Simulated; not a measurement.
# CrSb, PBE +U with spin-orbit coupling: a self-consistent calculation at fixed positions

Program: an electronic-structure code (development build), plane waves with its own PAW datasets. The cell is a known structure type with other elements put in, at an estimated volume, with no exact symmetry. It was generated, and needn't be a real material.

## Input

Lengths are in Å, energies in eV and positions fractional. Keys for the starting density, mixing and convergence are left out.

```yaml
crystal:
  lattice:
    - [0.0, 2.81801538, 2.81801538]
    - [2.81801538, 0.0, 2.81801538]
    - [2.81801538, 2.81801538, 0.0]
  atoms:
    - { symbol: Cr, position: [0.982993181, 0.013837315, 0.002707192] }
    - { symbol: Sb, position: [0.500412394, 0.493336839, 0.525170261] }
kpoints:
  mp_grid: { grid: [6, 6, 6], shift: [0.0, 0.0, 0.0] }
magnetization:
  noncollinear: true
  spin_orbit: true
scf:
  occupations: { method: fermi_dirac }
hamiltonian:
  pseudopotentials: { kind: paw_fr }
  xc: pbe
  hubbard:
    projectors: all-electron-ortho-atomic
    sites: [{ species: Cr, l: d, u_eff: 2.65 }]
    double_counting: amf
basis:
  ecutwfc: 420
```

## Result

- Free energy: -9863.3878 eV per cell, -4931.6939 eV per atom (its zero depends on the PAW datasets)
- Energy extrapolated to zero smearing: -9863.3543 eV per cell
- Valence electrons: 29
- k-points at the start of the run: 112
- Spin: spinor wavefunctions, with every site's spin moment under 0.01 μB

Electrons near each atom are the smooth valence density's integral over a sphere (radii in Å: Cr 1.40, Sb 1.40). The spheres may overlap, only waves up to 11 Å⁻¹ are summed, and the values aren't ionic charges.

| Atom | Electrons |
|---|---|
| Cr 1 | 13.04 |
| Sb 2 | 13.19 |

Eigenvalues of the Hubbard occupation matrices (spin and orbital together):

- Cr 1 3d: 0.11 0.11 0.29 0.29 0.46 0.46 0.75 0.75 0.95 0.95

Long-wave Fourier components of the smooth valence density, as the integral over the cell of the density times exp(-iG·r), in electrons:

| h k l | d, Å | Re | Im |
|---|---|---|---|
| 0 1 0 | 3.254 | 0.33 | -1.27 |
| 1 0 0 | 3.254 | 0.30 | 1.09 |
| 1 1 1 | 3.254 | 0.43 | 1.17 |
| 0 0 1 | 3.254 | 0.48 | 1.35 |
| 0 1 1 | 2.818 | 17.2 | -1.90 |
| 1 0 1 | 2.818 | 17.1 | -0.52 |
| 1 1 0 | 2.818 | 17.3 | 0.51 |
| 1 2 1 | 1.993 | 12.4 | -1.00 |
| 2 1 1 | 1.993 | 12.3 | 0.02 |
| 0 1 -1 | 1.993 | 12.3 | 0.69 |
| 1 0 -1 | 1.993 | 12.3 | 1.72 |
| 1 1 2 | 1.993 | 12.2 | -1.68 |
| 1 -1 0 | 1.993 | 12.4 | 1.03 |
| 0 1 2 | 1.699 | 0.88 | 0.64 |

A later search on this cell and these settings reached a state 598 meV per atom lower, so the state above isn't the ground state.
